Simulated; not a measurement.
# Rb2Te2Ag2, a composed functional: a self-consistent calculation at fixed positions

Program: an electronic-structure code (development build), plane waves with its own PAW datasets. The cell is a known structure type with other elements put in, at an estimated volume. It was generated, and needn't be a real material.

## Input

Lengths are in Å, energies in eV and positions fractional. Keys for the starting density, mixing and convergence are left out.

```yaml
crystal:
  lattice:
    - [4.716922, 0.0, 0.0]
    - [-2.358461, 4.084976, 0.0]
    - [0.0, 0.0, 10.455512]
  atoms:
    - { symbol: Rb, position: [0.0, 0.0, 0.0] }
    - { symbol: Rb, position: [0.0, 0.0, 0.5] }
    - { symbol: Te, position: [0.3333, 0.6667, 0.75] }
    - { symbol: Te, position: [0.6666, 0.3333, 0.25] }
    - { symbol: Ag, position: [0.3333, 0.6667, 0.25] }
    - { symbol: Ag, position: [0.6666, 0.3333, 0.75] }
kpoints:
  mp_grid: { grid: [5, 5, 2], shift: [0.0, 0.0, 0.5] }
magnetization:
  spin_polarized: false
scf:
  occupations: { method: fermi_dirac }
  lower_state_search: "off"
hamiltonian:
  pseudopotentials: { kind: paw }
  xc: { exchange: { slater: 0.8, rpbe: 0.2 }, correlation: pbe }
basis:
  ecutwfc: 420
```

## Result

- Free energy: -34829.9796 eV per cell, -5804.9966 eV per atom (its zero depends on the PAW datasets)
- Energy extrapolated to zero smearing: -34829.9760 eV per cell
- Valence electrons: 88
- k-points at the start of the run: 9
- Spin: not polarised

Electrons near each atom are the smooth valence density's integral over a sphere (radii in Å: Rb 1.40, Te 1.40, Ag 1.40). The spheres may overlap, only waves up to 11 Å⁻¹ are summed, and the values aren't ionic charges.

| Atom | Electrons |
|---|---|
| Rb 1 | 7.44 |
| Rb 2 | 7.44 |
| Te 3 | 14.15 |
| Te 4 | 14.15 |
| Ag 5 | 18.07 |
| Ag 6 | 18.07 |

Long-wave Fourier components of the smooth valence density, as the integral over the cell of the density times exp(-iG·r), in electrons:

| h k l | d, Å | Re | Im |
|---|---|---|---|
| 0 0 2 | 5.228 | -46.0 | 0.00 |
| 0 1 0 | 4.085 | -15.4 | 0.00 |
| 1 0 0 | 4.085 | -15.4 | -0.01 |
| 1 -1 0 | 4.085 | -15.4 | -0.01 |
| 0 1 1 | 3.805 | 5.69 | 0.00 |
| 0 1 -1 | 3.805 | -5.69 | 0.00 |
| 1 0 1 | 3.805 | -5.69 | 0.00 |
| 1 0 -1 | 3.805 | 5.69 | 0.00 |
| 1 -1 1 | 3.805 | 5.69 | 0.00 |
| 1 -1 -1 | 3.805 | -5.69 | 0.00 |
| 0 1 2 | 3.219 | 32.2 | 0.00 |
| 0 1 -2 | 3.219 | 32.2 | 0.00 |
| 1 0 2 | 3.219 | 32.2 | 0.01 |
| 1 0 -2 | 3.219 | 32.2 | 0.01 |

This state isn't known to be the ground state.
